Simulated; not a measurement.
# Ti4O6, a composed functional: a self-consistent calculation at fixed positions

Program: an electronic-structure code (development build), plane waves with its own PAW datasets. The cell is strained, with displaced atoms. It was generated, and needn't be a real material.

## Input

Lengths are in Å, energies in eV and positions fractional. Keys for the starting density, mixing and convergence are left out.

```yaml
crystal:
  lattice:
    - [5.49053203, -0.01961272, 0.04232277]
    - [2.98759301, 4.42640113, 0.05806285]
    - [3.0313413, 1.59106694, 4.27122794]
  atoms:
    - { symbol: Ti, position: [0.1003029, 0.09991025, 0.09282948], spin: 1.0 }
    - { symbol: Ti, position: [0.40083177, 0.40932903, 0.39527637], spin: 1.0 }
    - { symbol: Ti, position: [0.88620147, 0.90571708, 0.91402581], spin: 1.0 }
    - { symbol: Ti, position: [0.59662035, 0.59688622, 0.5996821], spin: 1.0 }
    - { symbol: O, position: [0.69238549, 0.80755447, 0.24544357] }
    - { symbol: O, position: [0.25341044, 0.70684667, 0.79871943] }
    - { symbol: O, position: [0.79398307, 0.24424153, 0.71544295] }
    - { symbol: O, position: [0.29263611, 0.193748, 0.76148589] }
    - { symbol: O, position: [0.74831187, 0.29811106, 0.20763008] }
    - { symbol: O, position: [0.19470375, 0.74968954, 0.29958754] }
kpoints:
  mp_grid: { grid: [4, 4, 4], shift: [0.5, 0.0, 0.5] }
magnetization:
  spin_polarized: true
scf:
  occupations: { method: fermi_dirac }
hamiltonian:
  pseudopotentials: { kind: paw }
  xc: { exchange: r2scan, correlation: pbe }
total_charge: 2
basis:
  ecutwfc: 500
```

## Result

- Free energy: -13435.9558 eV per cell, -1343.5956 eV per atom (its zero depends on the PAW datasets)
- Energy extrapolated to zero smearing: -13435.9502 eV per cell
- Valence electrons: 82
- k-points at the start of the run: 32
- Spin: collinear
- Total spin moment of the cell: about 0.0 μB

Electrons near each atom are the smooth valence density's integral over a sphere (radii in Å: Ti 1.40, O 0.95). The spheres may overlap, only waves up to 11 Å⁻¹ are summed, and the values aren't ionic charges. The spin moments are the program's own, from other spheres that don't overlap.

| Atom | Electrons | Spin moment, μB |
|---|---|---|
| Ti 1 | 15.95 | -0.09 |
| Ti 2 | 15.43 | 0.10 |
| Ti 3 | 15.95 | -0.10 |
| Ti 4 | 15.49 | 0.10 |
| O 5 | 6.52 | 0.00 |
| O 6 | 6.32 | 0.00 |
| O 7 | 6.57 | 0.00 |
| O 8 | 6.45 | 0.00 |
| O 9 | 6.40 | 0.00 |
| O 10 | 6.54 | 0.00 |

Long-wave Fourier components of the smooth valence density, as its integral over the cell times exp(-iG·r), in electrons:

| h k l | d, Å | Re | Im |
|---|---|---|---|
| 1 1 1 | 4.562 | 0.43 | 0.00 |
| 1 0 0 | 4.257 | -0.82 | 0.42 |
| 0 0 1 | 4.235 | 1.59 | -0.48 |
| 0 1 0 | 4.139 | 0.70 | 0.07 |
| 1 0 1 | 3.751 | 20.0 | 0.34 |
| 0 1 1 | 3.701 | 21.5 | -0.44 |
| 1 1 0 | 3.695 | 20.3 | -0.05 |
| 2 1 1 | 2.738 | -29.2 | -1.94 |
| 1 1 2 | 2.728 | -28.7 | 0.81 |
| 1 2 1 | 2.656 | -27.9 | 0.84 |
| 1 0 -1 | 2.575 | 16.6 | 0.64 |
| 1 -1 0 | 2.550 | 16.3 | 1.23 |
| 0 1 -1 | 2.538 | 16.8 | -1.01 |
| 2 1 2 | 2.358 | -1.04 | -0.23 |

This state isn't known to be the ground state.
